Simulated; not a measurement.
# Sc2O4Cu2, r2SCAN: a self-consistent calculation at fixed positions

Program: an electronic-structure code (development build), plane waves with its own PAW datasets. The cell matches entry 1531592 of the Crystallography Open Database, at 1.013 times its volume per atom.

## Input

Lengths are in Å, energies in eV and positions fractional. Keys for the starting density, mixing and convergence are left out.

```yaml
crystal:
  lattice:
    - [3.25050824, 0.0, 0.0]
    - [-1.62525412, 2.81502148, 0.0]
    - [0.0, 0.0, 11.41660045]
  atoms:
    - { symbol: Sc, position: [0.0, 0.0, 0.0] }
    - { symbol: Sc, position: [0.0, 0.0, 0.5] }
    - { symbol: O, position: [0.3333, 0.6667, 0.0894] }
    - { symbol: O, position: [0.6666, 0.3333, 0.5894] }
    - { symbol: O, position: [0.3333, 0.6667, 0.4106] }
    - { symbol: O, position: [0.6667, 0.3334, 0.9106] }
    - { symbol: Cu, position: [0.3333, 0.6667, 0.25] }
    - { symbol: Cu, position: [0.6666, 0.3333, 0.75] }
kpoints:
  mp_grid: { grid: [6, 6, 2], shift: [0.0, 0.0, 0.5] }
magnetization:
  spin_polarized: false
scf:
  occupations: { method: fermi_dirac, width: 0.1246 }
hamiltonian:
  pseudopotentials: { kind: paw }
  xc: r2scan
basis:
  ecutwfc: 500
```

## Result

- Free energy: -19828.3305 eV per cell, -2478.5413 eV per atom (its zero depends on the PAW datasets)
- Energy extrapolated to zero smearing: -19828.3304 eV per cell
- Valence electrons: 84
- k-points at the start of the run: 36
- Spin: not polarised

Electrons near each atom are the smooth valence density's integral over a sphere (radii in Å: Sc 1.40, O 0.95, Cu 1.40). The spheres may overlap, only waves up to 11 Å⁻¹ are summed, and the values aren't ionic charges.

| Atom | Electrons |
|---|---|
| Sc 1 | 9.84 |
| Sc 2 | 9.84 |
| O 3 | 5.80 |
| O 4 | 5.80 |
| O 5 | 5.80 |
| O 6 | 5.80 |
| Cu 7 | 18.98 |
| Cu 8 | 18.98 |

Long-wave Fourier components of the smooth valence density, as its integral over the cell times exp(-iG·r), in electrons:

| h k l | d, Å | Re | Im |
|---|---|---|---|
| 0 0 2 | 5.708 | -7.13 | 0.00 |
| 0 0 4 | 2.854 | 29.7 | 0.00 |
| 1 0 0 | 2.815 | -11.0 | -0.01 |
| 1 -1 0 | 2.815 | -11.0 | -0.01 |
| 0 1 0 | 2.815 | -11.0 | 0.00 |
| 1 0 1 | 2.733 | -31.9 | -0.01 |
| 1 0 -1 | 2.733 | 31.9 | 0.01 |
| 1 -1 1 | 2.733 | 31.9 | 0.01 |
| 1 -1 -1 | 2.733 | -31.9 | -0.01 |
| 0 1 1 | 2.733 | 31.9 | 0.00 |
| 0 1 -1 | 2.733 | -31.9 | 0.00 |
| 1 0 2 | 2.525 | 20.6 | 0.01 |
| 1 0 -2 | 2.525 | 20.6 | 0.00 |
| 1 -1 2 | 2.525 | 20.6 | 0.00 |

This state isn't known to be the ground state.
